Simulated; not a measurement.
# Ni2Ga4Nd2, r2SCAN: a self-consistent calculation at fixed positions

Program: an electronic-structure code (development build), plane waves with its own PAW datasets. The cell is strained, with displaced atoms. It was generated, and needn't be a real material.

## Input

Lengths are in Å, energies in eV and positions fractional. Keys for the starting density, mixing and convergence are left out.

```yaml
crystal:
  lattice:
    - [4.089183, 0.001896, -0.055434]
    - [2.040619, -8.881371, 0.005793]
    - [0.054654, 0.01577, -4.126791]
  atoms:
    - { symbol: Ni, position: [0.431128, 0.157519, 0.505682] }
    - { symbol: Ni, position: [0.560924, 0.85047, 0.518699] }
    - { symbol: Ga, position: [0.97547, 0.015154, 0.511492] }
    - { symbol: Nd, position: [0.101711, 0.721921, 0.998229] }
    - { symbol: Nd, position: [0.8607, 0.286043, 0.946339] }
    - { symbol: Ga, position: [0.3197, 0.425809, 0.492076] }
    - { symbol: Ga, position: [0.725695, 0.560102, 0.51743] }
    - { symbol: Ga, position: [0.475948, 0.009195, 0.994516] }
kpoints:
  mp_grid: { grid: [5, 2, 4], shift: [0.5, 0.0, 0.5] }
magnetization:
  spin_polarized: false
scf:
  occupations: { method: fermi_dirac }
  lower_state_search: standard
hamiltonian:
  pseudopotentials: { kind: paw }
  xc: r2scan
basis:
  ecutwfc: 500
```

## Result

- Free energy: -41541.1793 eV per cell, -5192.6474 eV per atom (its zero depends on the PAW datasets)
- Energy extrapolated to zero smearing: -41540.7956 eV per cell
- Valence electrons: 116
- k-points at the start of the run: 20
- Spin: not polarised

Electrons near each atom are the smooth valence density's integral over a sphere (radii in Å: Ni 1.38, Ga 1.40, Nd 1.40). The spheres may overlap, only waves up to 11 Å⁻¹ are summed, and the values aren't ionic charges.

| Atom | Electrons |
|---|---|
| Ni 1 | 17.91 |
| Ni 2 | 17.75 |
| Ga 3 | 12.26 |
| Nd 4 | 11.48 |
| Nd 5 | 11.52 |
| Ga 6 | 12.38 |
| Ga 7 | 12.31 |
| Ga 8 | 12.25 |

Long-wave Fourier components of the smooth valence density, as its integral over the cell times exp(-iG·r), in electrons:

| h k l | d, Å | Re | Im |
|---|---|---|---|
| 0 1 0 | 8.882 | 16.8 | -3.27 |
| 0 2 0 | 4.441 | 7.12 | -0.58 |
| 0 0 1 | 4.126 | -34.3 | 7.26 |
| 1 0 0 | 3.985 | -21.5 | 1.74 |
| 1 1 0 | 3.983 | -19.4 | 0.76 |
| 0 1 -1 | 3.752 | -2.75 | 1.08 |
| 0 1 1 | 3.731 | -0.59 | 3.43 |
| 1 -1 0 | 3.365 | -5.22 | -4.03 |
| 1 2 0 | 3.363 | -5.19 | -2.18 |
| 0 2 -1 | 3.034 | -13.3 | 0.93 |
| 0 2 1 | 3.011 | -14.8 | -1.69 |
| 0 3 0 | 2.961 | -7.02 | -3.38 |
| 1 0 1 | 2.907 | 17.4 | -2.15 |
| 1 1 1 | 2.901 | 17.0 | -1.15 |

This state isn't known to be the ground state.
